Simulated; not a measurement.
# Zn2CaSb2, PBE: a self-consistent calculation at fixed positions

Program: an electronic-structure code (development build), plane waves with its own PAW datasets. The cell matches entry 7221359 of the Crystallography Open Database, at 1.021 times its volume per atom.

## Input

Lengths are in Å, energies in eV and positions fractional. Keys for the starting density, mixing and convergence are left out.

```yaml
crystal:
  lattice:
    - [4.472331, 0.0, 0.0]
    - [-2.236166, 3.873153, 0.0]
    - [0.0, 0.0, 7.516658]
  atoms:
    - { symbol: Zn, position: [0.3333, 0.6667, 0.6307] }
    - { symbol: Zn, position: [0.6667, 0.3333, 0.3693] }
    - { symbol: Ca, position: [0.0, 0.0, 0.0] }
    - { symbol: Sb, position: [0.3333, 0.6667, 0.2571] }
    - { symbol: Sb, position: [0.6667, 0.3333, 0.7429] }
kpoints:
  mp_grid: { grid: [5, 5, 3], shift: [0.0, 0.0, 0.5] }
magnetization:
  spin_polarized: false
scf:
  occupations: { method: fermi_dirac, width: 0.0158 }
  lower_state_search: "off"
hamiltonian:
  pseudopotentials: { kind: paw }
  xc: pbe
basis:
  ecutwfc: 420
```

## Result

- Free energy: -21426.1046 eV per cell, -4285.2209 eV per atom (its zero depends on the PAW datasets)
- Energy extrapolated to zero smearing: -21426.1038 eV per cell
- Valence electrons: 64
- k-points at the start of the run: 24
- Spin: not polarised

Electrons near each atom are the smooth valence density's integral over a sphere (radii in Å: Zn 1.40, Ca 1.40, Sb 1.40). The spheres may overlap, only waves up to 11 Å⁻¹ are summed, and the values aren't ionic charges.

| Atom | Electrons |
|---|---|
| Zn 1 | 11.18 |
| Zn 2 | 11.18 |
| Ca 3 | 8.42 |
| Sb 4 | 13.26 |
| Sb 5 | 13.26 |

Long-wave Fourier components of the smooth valence density, as its integral over the cell times exp(-iG·r), in electrons:

| h k l | d, Å | Re | Im |
|---|---|---|---|
| 0 0 1 | 7.517 | -7.66 | 0.00 |
| 1 -1 0 | 3.873 | -13.5 | 0.00 |
| 0 1 0 | 3.873 | -13.5 | 0.00 |
| 1 0 0 | 3.873 | -13.5 | 0.00 |
| 0 0 2 | 3.758 | -15.7 | 0.00 |
| 1 -1 1 | 3.443 | 18.4 | 0.00 |
| 1 -1 -1 | 3.443 | 7.02 | 0.00 |
| 0 1 1 | 3.443 | 18.4 | 0.00 |
| 0 1 -1 | 3.443 | 7.01 | 0.00 |
| 1 0 1 | 3.443 | 7.01 | 0.00 |
| 1 0 -1 | 3.443 | 18.4 | 0.00 |
| 1 -1 2 | 2.697 | 26.1 | 0.00 |
| 1 -1 -2 | 2.697 | 1.31 | 0.00 |
| 0 1 2 | 2.697 | 26.1 | 0.00 |

This state isn't known to be the ground state.
